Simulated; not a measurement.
# IrO3Hg2, r2SCAN +U: a self-consistent calculation at fixed positions

Program: an electronic-structure code (development build), plane waves with its own PAW datasets. The cell is a known structure type with other elements put in, then strained and with its atoms displaced. It was generated, and needn't be a real material.

## Input

Lengths are in Å, energies in eV and positions fractional. Keys for the starting density, mixing and convergence are left out.

```yaml
crystal:
  lattice:
    - [2.438232, 2.257929, 0.03521]
    - [2.333639, -2.14701, 0.04308]
    - [1.341814, 0.053765, -10.735301]
  atoms:
    - { symbol: Ir, position: [0.694607, 0.651153, 0.514804] }
    - { symbol: O, position: [0.161677, 0.15597, 0.490808] }
    - { symbol: O, position: [0.776216, 0.856877, 0.333885] }
    - { symbol: Hg, position: [0.284843, 0.352418, 0.27656] }
    - { symbol: Hg, position: [0.193312, 0.168416, 0.725187] }
    - { symbol: O, position: [0.671516, 0.669797, 0.673775] }
kpoints:
  mp_grid: { grid: [5, 6, 2], shift: [0.5, 0.5, 0.5] }
magnetization:
  spin_polarized: false
scf:
  occupations: { method: fermi_dirac }
  lower_state_search: "off"
hamiltonian:
  pseudopotentials: { kind: paw }
  xc: r2scan
  hubbard:
    projectors: all-electron-ortho-atomic
    sites: [{ species: Ir, l: d, u_eff: 2.78 }]
basis:
  ecutwfc: 500
```

## Result

- Free energy: -41298.4451 eV per cell, -6883.0742 eV per atom (its zero depends on the PAW datasets)
- Energy extrapolated to zero smearing: -41298.3962 eV per cell
- Valence electrons: 75
- k-points at the start of the run: 30
- Spin: not polarised

Electrons near each atom are the smooth valence density's integral over a sphere (radii in Å: Ir 1.40, O 0.95, Hg 1.40). The spheres may overlap, only waves up to 11 Å⁻¹ are summed, and the values aren't ionic charges.

| Atom | Electrons |
|---|---|
| Ir 1 | 16.56 |
| O 2 | 5.59 |
| O 3 | 5.64 |
| Hg 4 | 18.51 |
| Hg 5 | 18.58 |
| O 6 | 5.88 |

Eigenvalues of the Hubbard occupation matrices (for one spin):

- Ir 1 5d: 0.40 0.53 0.88 0.92 0.99

Long-wave Fourier components of the smooth valence density, as its integral over the cell times exp(-iG·r), in electrons:

| h k l | d, Å | Re | Im |
|---|---|---|---|
| 0 0 1 | 10.756 | -33.8 | 1.32 |
| 0 0 2 | 5.378 | -18.8 | -1.27 |
| 0 0 3 | 3.585 | 7.06 | 1.39 |
| 1 0 0 | 3.303 | -0.86 | -10.8 |
| 1 0 1 | 3.229 | 0.26 | -1.74 |
| 0 1 0 | 3.154 | -4.28 | -9.51 |
| 1 0 -1 | 3.090 | 2.69 | -10.0 |
| 0 1 1 | 3.084 | 2.81 | 4.04 |
| 0 1 -1 | 2.972 | 3.60 | -12.9 |
| 1 0 2 | 2.918 | 0.21 | 24.0 |
| 0 1 2 | 2.805 | -0.03 | 20.0 |
| 1 0 -2 | 2.721 | -3.29 | 20.6 |
| 0 0 4 | 2.689 | 27.0 | -2.36 |
| 0 1 -2 | 2.643 | -3.53 | 16.5 |

This state isn't known to be the ground state.
